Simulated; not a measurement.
# IrMn3N, revPBE: a self-consistent calculation at fixed positions

Program: an electronic-structure code (development build), plane waves with its own PAW datasets. The cell is strained, with displaced atoms. It was generated, and needn't be a real material.

## Input

Lengths are in Å, energies in eV and positions fractional. Keys for the starting density, mixing and convergence are left out.

```yaml
crystal:
  lattice:
    - [3.907283, 0.009704, 0.016604]
    - [0.009704, 4.010918, 0.002088]
    - [0.016604, 0.002088, 3.990182]
  atoms:
    - { symbol: Ir, position: [0.989095, 0.001365, 0.99955], spin: 1, spin_axis: [0.87708, -0.36995, 0.30637] }
    - { symbol: Mn, position: [0.993783, 0.490784, 0.49985], spin: 4.5, spin_axis: [-0.39578, -0.29533, 0.86956] }
    - { symbol: Mn, position: [0.502025, 0.003276, 0.503852], spin: 4.5, spin_axis: [0.40516, 0.58329, -0.704] }
    - { symbol: Mn, position: [0.499646, 0.507179, 0.999487], spin: 4.5, spin_axis: [-0.52767, 0.75529, 0.38872] }
    - { symbol: "N", position: [0.51383, 0.485247, 0.494717] }
kpoints:
  mp_grid: { grid: [5, 5, 5], shift: [0.0, 0.5, 0.0] }
magnetization:
  noncollinear: true
  spin_orbit: false
scf:
  occupations: { method: gaussian, width: 0.0192 }
hamiltonian:
  pseudopotentials: { kind: paw }
  xc: revpbe
basis:
  ecutwfc: 420
```

## Result

- Free energy: -24037.7691 eV per cell, -4807.5538 eV per atom (its zero depends on the PAW datasets)
- Energy extrapolated to zero smearing: -24037.7688 eV per cell
- Valence electrons: 67
- k-points at the start of the run: 125
- Spin: spinor wavefunctions
- Total spin moment of the cell: about (0.2, 0.2, -0.3) μB

Electrons near each atom are the smooth valence density's integral over a sphere (radii in Å: Ir 1.40, Mn 1.40, N 1.02). The spheres may overlap, only waves up to 11 Å⁻¹ are summed, and the values aren't ionic charges. The spin moments are the program's own, under a smooth weight round each atom that overlaps its neighbours', so an atom can show some of a neighbour's spin and they needn't add up to the total.

| Atom | Electrons | Spin moment (x, y, z), μB |
|---|---|---|
| Ir 1 | 15.87 | 0.03, 0.01, -0.05 |
| Mn 2 | 14.87 | -0.09, -2.27, 1.49 |
| Mn 3 | 14.73 | 1.73, 0.18, -2.36 |
| Mn 4 | 14.73 | -1.52, 2.26, 0.62 |
| N 5 | 5.15 | 0.01, -0.03, 0.01 |

Long-wave Fourier components of the smooth valence density, as its integral over the cell times exp(-iG·r), in electrons:

| h k l | d, Å | Re | Im |
|---|---|---|---|
| 0 1 0 | 4.011 | -3.41 | -0.88 |
| 0 0 1 | 3.990 | -3.45 | 0.22 |
| 1 0 0 | 3.907 | -3.49 | 1.79 |
| 0 1 1 | 2.830 | 2.53 | 1.82 |
| 0 1 -1 | 2.827 | 2.54 | 1.11 |
| 1 1 0 | 2.806 | 2.52 | -0.48 |
| 1 0 1 | 2.803 | 2.46 | -0.34 |
| 1 -1 0 | 2.792 | 2.37 | 0.70 |
| 1 0 -1 | 2.780 | 2.40 | -0.04 |
| 1 1 1 | 2.302 | 30.0 | 0.35 |
| 1 -1 1 | 2.293 | 30.0 | 1.10 |
| 1 1 -1 | 2.288 | 29.8 | 0.82 |
| 1 -1 -1 | 2.282 | 29.9 | 1.56 |
| 0 2 0 | 2.005 | 30.2 | 0.17 |

This state isn't known to be the ground state.
